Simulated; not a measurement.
# BaSi2As2, r2SCAN: a self-consistent calculation at fixed positions

Program: an electronic-structure code (development build), plane waves with its own PAW datasets. The cell is a known structure type with other elements put in, then strained and with its atoms displaced. It was generated, and needn't be a real material.

## Input

Lengths are in Å, energies in eV and positions fractional. Keys for the starting density, mixing and convergence are left out.

```yaml
crystal:
  lattice:
    - [-2.934023, 2.897836, 0.010181]
    - [-0.008246, 2.9132, 6.763036]
    - [2.938308, 2.902151, 0.001181]
  atoms:
    - { symbol: Ba, position: [0.964087, 0.034627, 0.954314] }
    - { symbol: Si, position: [0.817286, 0.518977, 0.268523] }
    - { symbol: Si, position: [0.229138, 0.469315, 0.776516] }
    - { symbol: As, position: [0.629054, 0.679304, 0.629234] }
    - { symbol: As, position: [0.314065, 0.291791, 0.410528] }
kpoints:
  mp_grid: { grid: [5, 3, 5], shift: [0.5, 0.5, 0.0] }
magnetization:
  spin_polarized: false
scf:
  occupations: { method: fermi_dirac }
  lower_state_search: "off"
hamiltonian:
  pseudopotentials: { kind: paw }
  xc: r2scan
basis:
  ecutwfc: 500
```

## Result

- Free energy: -16970.7371 eV per cell, -3394.1474 eV per atom (its zero depends on the PAW datasets)
- Energy extrapolated to zero smearing: -16970.6866 eV per cell
- Valence electrons: 48
- k-points at the start of the run: 38
- Spin: not polarised

Electrons near each atom are the smooth valence density's integral over a sphere (radii in Å: Ba 1.40, Si 1.40, As 1.40). The spheres may overlap, only waves up to 11 Å⁻¹ are summed, and the values aren't ionic charges.

| Atom | Electrons |
|---|---|
| Ba 1 | 7.38 |
| Si 2 | 3.79 |
| Si 3 | 3.62 |
| As 4 | 14.36 |
| As 5 | 14.53 |

Long-wave Fourier components of the smooth valence density, as its integral over the cell times exp(-iG·r), in electrons:

| h k l | d, Å | Re | Im |
|---|---|---|---|
| 0 1 0 | 6.757 | -8.10 | -2.77 |
| 0 1 1 | 3.950 | -2.07 | 0.64 |
| 1 1 0 | 3.949 | -10.0 | -3.48 |
| 0 0 1 | 3.949 | -13.1 | 3.66 |
| 1 0 0 | 3.938 | -6.71 | -1.36 |
| 0 2 0 | 3.379 | -9.89 | -4.58 |
| 1 2 0 | 3.049 | 22.8 | 6.08 |
| 0 2 1 | 3.045 | 23.2 | 0.68 |
| 0 1 -1 | 3.043 | 19.7 | 1.99 |
| 1 -1 0 | 3.034 | 22.5 | 3.21 |
| 1 0 -1 | 2.936 | 19.5 | 5.53 |
| 1 1 1 | 2.900 | 20.3 | 4.12 |
| 1 1 -1 | 2.696 | 3.13 | -0.97 |
| 1 -1 -1 | 2.690 | -6.94 | -2.06 |

This state isn't known to be the ground state.
